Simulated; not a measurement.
# RhDy2Si4Al6, r2SCAN: a self-consistent calculation at fixed positions

Program: an electronic-structure code (development build), plane waves with its own PAW datasets. The cell is a known structure type with other elements put in, then strained and with its atoms displaced. It was generated, and needn't be a real material.

## Input

Lengths are in Å, energies in eV and positions fractional. Keys for the starting density, mixing and convergence are left out.

```yaml
crystal:
  lattice:
    - [2.106763, 3.551538, 0.10278]
    - [-2.052536, 3.52023, 0.04216]
    - [0.228492, -2.016894, 16.657883]
  atoms:
    - { symbol: Rh, position: [0.006886, 0.966819, 0.003077] }
    - { symbol: Dy, position: [0.421586, 0.413554, 0.293559] }
    - { symbol: Dy, position: [0.597977, 0.543741, 0.703753] }
    - { symbol: Si, position: [0.12678, 0.156073, 0.408209] }
    - { symbol: Si, position: [0.809302, 0.896136, 0.595145] }
    - { symbol: Si, position: [0.693388, 0.723382, 0.197218] }
    - { symbol: Si, position: [0.287517, 0.227093, 0.802566] }
    - { symbol: Al, position: [0.786689, 0.812908, 0.449803] }
    - { symbol: Al, position: [0.225849, 0.137468, 0.556052] }
    - { symbol: Al, position: [0.693765, 0.684593, 0.046174] }
    - { symbol: Al, position: [0.369008, 0.340694, 0.952311] }
    - { symbol: Al, position: [0.021919, 0.02278, 0.157285] }
    - { symbol: Al, position: [0.960363, 0.931986, 0.844971] }
kpoints:
  mp_grid: { grid: [5, 5, 1], shift: [0.0, 0.0, 0.5] }
magnetization:
  spin_polarized: false
scf:
  occupations: { method: fermi_dirac }
  lower_state_search: standard
hamiltonian:
  pseudopotentials: { kind: paw }
  xc: r2scan
basis:
  ecutwfc: 500
```

## Result

- Free energy: -33446.0883 eV per cell, -2572.7760 eV per atom (its zero depends on the PAW datasets)
- Energy extrapolated to zero smearing: -33445.7498 eV per cell
- Valence electrons: 91
- k-points at the start of the run: 13
- Spin: not polarised

Electrons near each atom are the smooth valence density's integral over a sphere (radii in Å: Rh 1.40, Dy 1.40, Si 1.40, Al 1.40). The spheres may overlap, only waves up to 11 Å⁻¹ are summed, and the values aren't ionic charges.

| Atom | Electrons |
|---|---|
| Rh 1 | 16.72 |
| Dy 2 | 17.89 |
| Dy 3 | 17.90 |
| Si 4 | 3.57 |
| Si 5 | 3.69 |
| Si 6 | 3.65 |
| Si 7 | 3.61 |
| Al 8 | 2.28 |
| Al 9 | 2.33 |
| Al 10 | 2.41 |
| Al 11 | 2.37 |
| Al 12 | 2.28 |
| Al 13 | 2.24 |

Long-wave Fourier components of the smooth valence density, as its integral over the cell times exp(-iG·r), in electrons:

| h k l | d, Å | Re | Im |
|---|---|---|---|
| 0 0 1 | 16.691 | 5.15 | -0.24 |
| 0 0 2 | 8.345 | -12.1 | -1.30 |
| 0 0 3 | 5.564 | 33.3 | -0.04 |
| 0 0 4 | 4.173 | 24.2 | -0.44 |
| 1 0 0 | 3.609 | -9.70 | 1.64 |
| 0 1 0 | 3.551 | -9.50 | -0.82 |
| 1 0 -1 | 3.546 | 28.8 | -1.58 |
| 0 1 -1 | 3.528 | 24.6 | 4.73 |
| 1 1 0 | 3.518 | 23.3 | 2.93 |
| 1 1 -1 | 3.515 | -10.1 | 1.25 |
| 1 0 1 | 3.508 | 4.82 | -0.69 |
| 0 1 1 | 3.421 | 7.98 | 2.87 |
| 1 1 1 | 3.375 | 26.5 | 3.21 |
| 1 1 -2 | 3.365 | 10.1 | 2.82 |

This state isn't known to be the ground state.
